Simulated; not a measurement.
# O3F4Sb4, r2SCAN: a self-consistent calculation at fixed positions

Program: an electronic-structure code (development build), plane waves with its own PAW datasets. The cell is a crystal's, with a point defect. It was generated, and needn't be a real material.

## Input

Lengths are in Å, energies in eV and positions fractional. Keys for the starting density, mixing and convergence are left out.

```yaml
crystal:
  lattice:
    - [9.189183, -0.071515, 0.02235]
    - [-0.033037, 4.263584, 0.028008]
    - [0.013811, 0.037465, 5.648315]
  atoms:
    - { symbol: O, position: [0.060051, 0.685333, 0.061352] }
    - { symbol: O, position: [0.437278, 0.251553, 0.585042] }
    - { symbol: O, position: [0.949129, 0.262757, 0.972903] }
    - { symbol: F, position: [0.274499, 0.260756, 0.050714] }
    - { symbol: F, position: [0.229399, 0.693173, 0.531179] }
    - { symbol: F, position: [0.742767, 0.25076, 0.495294] }
    - { symbol: F, position: [0.73559, 0.693477, 0.015209] }
    - { symbol: Sb, position: [0.087068, 0.267954, 0.207169] }
    - { symbol: Sb, position: [0.425832, 0.735313, 0.67777] }
    - { symbol: Sb, position: [0.553726, 0.241234, 0.297781] }
    - { symbol: Sb, position: [0.931237, 0.722734, 0.778093] }
kpoints:
  mp_grid: { grid: [2, 4, 3], shift: [0.5, 0.5, 0.5] }
magnetization:
  spin_polarized: false
scf:
  occupations: { method: gaussian, width: 0.1648 }
  lower_state_search: "off"
hamiltonian:
  pseudopotentials: { kind: paw }
  xc: r2scan
basis:
  ecutwfc: 500
```

## Result

- Free energy: -30938.1749 eV per cell, -2812.5614 eV per atom (its zero depends on the PAW datasets)
- Energy extrapolated to zero smearing: -30938.1749 eV per cell
- Valence electrons: 106
- k-points at the start of the run: 12
- Spin: not polarised

Electrons near each atom are the smooth valence density's integral over a sphere (radii in Å: O 0.95, F 0.96, Sb 1.40). The spheres may overlap, only waves up to 11 Å⁻¹ are summed, and the values aren't ionic charges.

| Atom | Electrons |
|---|---|
| O 1 | 5.79 |
| O 2 | 5.77 |
| O 3 | 5.78 |
| F 4 | 6.75 |
| F 5 | 6.73 |
| F 6 | 6.69 |
| F 7 | 6.65 |
| Sb 8 | 13.61 |
| Sb 9 | 13.02 |
| Sb 10 | 13.06 |
| Sb 11 | 12.82 |

Long-wave Fourier components of the smooth valence density, as its integral over the cell times exp(-iG·r), in electrons:

| h k l | d, Å | Re | Im |
|---|---|---|---|
| 1 0 0 | 9.188 | 3.37 | -5.45 |
| 0 0 1 | 5.648 | 2.10 | -0.52 |
| 1 0 1 | 4.822 | 22.1 | 1.08 |
| 1 0 -1 | 4.801 | 26.3 | 3.39 |
| 2 0 0 | 4.594 | 15.5 | 2.41 |
| 0 1 0 | 4.263 | -10.8 | -6.45 |
| 1 -1 0 | 3.890 | -4.35 | -4.97 |
| 1 1 0 | 3.844 | -4.59 | 7.92 |
| 2 0 1 | 3.573 | -29.8 | -0.91 |
| 2 0 -1 | 3.555 | 33.6 | -5.40 |
| 0 1 1 | 3.424 | -36.7 | 0.39 |
| 0 1 -1 | 3.381 | 30.7 | 3.06 |
| 1 -1 -1 | 3.219 | 18.6 | 3.78 |
| 1 1 1 | 3.199 | -22.6 | -3.02 |

This state isn't known to be the ground state.
